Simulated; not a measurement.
# Cl8Na4Ti2, PBE: a self-consistent calculation at fixed positions

Program: an electronic-structure code (development build), plane waves with its own PAW datasets. The cell is disordered. It was generated, and needn't be a real material.

## Input

Lengths are in Å, energies in eV and positions fractional. Keys for the starting density, mixing and convergence are left out.

```yaml
crystal:
  lattice:
    - [7.41519, 0.620189, 1.334519]
    - [-1.460197, 7.315357, 0.310661]
    - [-0.695097, -0.565954, 6.483694]
  atoms:
    - { symbol: Cl, position: [0.133878, 0.416855, 0.30653] }
    - { symbol: Cl, position: [0.09372, 0.710174, 0.916886] }
    - { symbol: Cl, position: [0.681994, 0.064682, 0.247469] }
    - { symbol: Cl, position: [0.072379, 0.72383, 0.433708] }
    - { symbol: Cl, position: [0.191458, 0.460426, 0.684271] }
    - { symbol: Cl, position: [0.49645, 0.090242, 0.937529] }
    - { symbol: Cl, position: [0.808208, 0.759837, 0.22046] }
    - { symbol: Cl, position: [0.500695, 0.350463, 0.687575] }
    - { symbol: Na, position: [0.838718, 0.385081, 0.017524] }
    - { symbol: Na, position: [0.137509, 0.044041, 0.163197] }
    - { symbol: Na, position: [0.011167, 0.082587, 0.672648] }
    - { symbol: Na, position: [0.440205, 0.6356, 0.091443] }
    - { symbol: Ti, position: [0.406739, 0.912397, 0.545808] }
    - { symbol: Ti, position: [0.739042, 0.691034, 0.682807] }
kpoints:
  mp_grid: { grid: [3, 3, 3], shift: [0.0, 0.0, 0.5] }
magnetization:
  spin_polarized: false
scf:
  occupations: { method: fermi_dirac }
  lower_state_search: "off"
hamiltonian:
  pseudopotentials: { kind: paw }
  xc: pbe
basis:
  ecutwfc: 420
```

## Result

- Free energy: -19583.6921 eV per cell, -1398.8352 eV per atom (its zero depends on the PAW datasets)
- Energy extrapolated to zero smearing: -19583.4126 eV per cell
- Valence electrons: 116
- k-points at the start of the run: 14
- Spin: not polarised

Electrons near each atom are the smooth valence density's integral over a sphere (radii in Å: Cl 1.28, Na 1.40, Ti 1.40). The spheres may overlap, only waves up to 11 Å⁻¹ are summed, and the values aren't ionic charges.

| Atom | Electrons |
|---|---|
| Cl 1 | 6.22 |
| Cl 2 | 6.17 |
| Cl 3 | 6.19 |
| Cl 4 | 6.20 |
| Cl 5 | 6.20 |
| Cl 6 | 6.17 |
| Cl 7 | 6.20 |
| Cl 8 | 6.13 |
| Na 9 | 8.16 |
| Na 10 | 8.18 |
| Na 11 | 8.15 |
| Na 12 | 8.14 |
| Ti 13 | 10.30 |
| Ti 14 | 10.31 |

Long-wave Fourier components of the smooth valence density, as the integral over the cell of the density times exp(-iG·r), in electrons:

| h k l | d, Å | Re | Im |
|---|---|---|---|
| 1 0 0 | 7.504 | 5.02 | -3.52 |
| 0 1 0 | 7.425 | 2.23 | 12.9 |
| 0 0 1 | 6.531 | 0.75 | 3.54 |
| 1 -1 0 | 5.572 | -1.41 | -1.89 |
| 1 0 1 | 5.084 | -1.19 | 0.96 |
| 1 1 0 | 5.026 | -6.76 | -3.21 |
| 0 1 -1 | 4.944 | -7.68 | -1.49 |
| 0 1 1 | 4.865 | -5.48 | -11.8 |
| 1 0 -1 | 4.783 | 0.73 | 11.3 |
| 1 -1 1 | 4.366 | 2.48 | 2.30 |
| 1 -1 -1 | 4.123 | -10.4 | -7.68 |
| 1 1 1 | 4.043 | 9.67 | -5.07 |
| 1 1 -1 | 3.926 | 8.33 | -1.85 |
| 2 0 0 | 3.752 | 6.37 | -6.29 |

This state isn't known to be the ground state.
